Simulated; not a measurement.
# GeH4, r2SCAN: a self-consistent calculation at fixed positions

Program: an electronic-structure code (development build), plane waves with its own PAW datasets. The system is an isolated atom, molecule or cluster in a periodic box.

## Input

Lengths are in Å, energies in eV and positions fractional. Keys for the starting density, mixing and convergence are left out.

```yaml
crystal:
  lattice:
    - [12.860645, 0.0, 0.0]
    - [0.0, 12.342858, 0.0]
    - [0.0, 0.0, 12.513913]
  atoms:
    - { symbol: Ge, position: [0.501955612, 0.541642157, 0.471074912] }
    - { symbol: H, position: [0.505697592, 0.577188834, 0.586202766] }
    - { symbol: H, position: [0.499007932, 0.419531898, 0.463003269] }
    - { symbol: H, position: [0.597359027, 0.57634273, 0.413797234] }
    - { symbol: H, position: [0.402640973, 0.580468102, 0.418242409] }
kpoints:
  mp_grid: { grid: [1, 1, 1], shift: [0.0, 0.0, 0.0] }
magnetization:
  spin_polarized: false
scf:
  occupations: { method: fermi_dirac }
  lower_state_search: "off"
hamiltonian:
  pseudopotentials: { kind: paw }
  xc: r2scan
basis:
  ecutwfc: 500
```

## Result

- Free energy: -4366.0974 eV per cell, -873.2195 eV per atom (its zero depends on the PAW datasets)
- Energy extrapolated to zero smearing: -4366.0974 eV per cell
- Valence electrons: 18
- k-points at the start of the run: 1
- Spin: not polarised

Electrons near each atom are the smooth valence density's integral over a sphere (radii in Å: Ge 1.40, H 0.66). The spheres may overlap, only waves up to 11 Å⁻¹ are summed, and the values aren't ionic charges.

| Atom | Electrons |
|---|---|
| Ge 1 | 13.70 |
| H 2 | 0.71 |
| H 3 | 0.71 |
| H 4 | 0.72 |
| H 5 | 0.70 |

Long-wave Fourier components of the smooth valence density, as its integral over the cell times exp(-iG·r), in electrons:

| h k l | d, Å | Re | Im |
|---|---|---|---|
| 1 0 0 | 12.861 | -17.2 | 0.19 |
| 0 0 1 | 12.514 | -16.9 | -3.17 |
| 0 1 0 | 12.343 | -16.6 | 4.42 |
| 1 0 1 | 8.969 | 16.2 | 2.74 |
| 1 0 -1 | 8.969 | 16.1 | -3.09 |
| 1 1 0 | 8.905 | 15.8 | -4.33 |
| 1 -1 0 | 8.905 | 15.9 | 3.95 |
| 0 1 1 | 8.788 | 16.3 | -1.15 |
| 0 1 -1 | 8.788 | 14.8 | -6.99 |
| 1 1 1 | 7.256 | -15.6 | 1.30 |
| 1 1 -1 | 7.256 | -14.2 | 6.70 |
| 1 -1 1 | 7.256 | -14.4 | -6.36 |
| 1 -1 -1 | 7.256 | -15.6 | -0.97 |
| 2 0 0 | 6.430 | 15.1 | -0.36 |

This state isn't known to be the ground state.
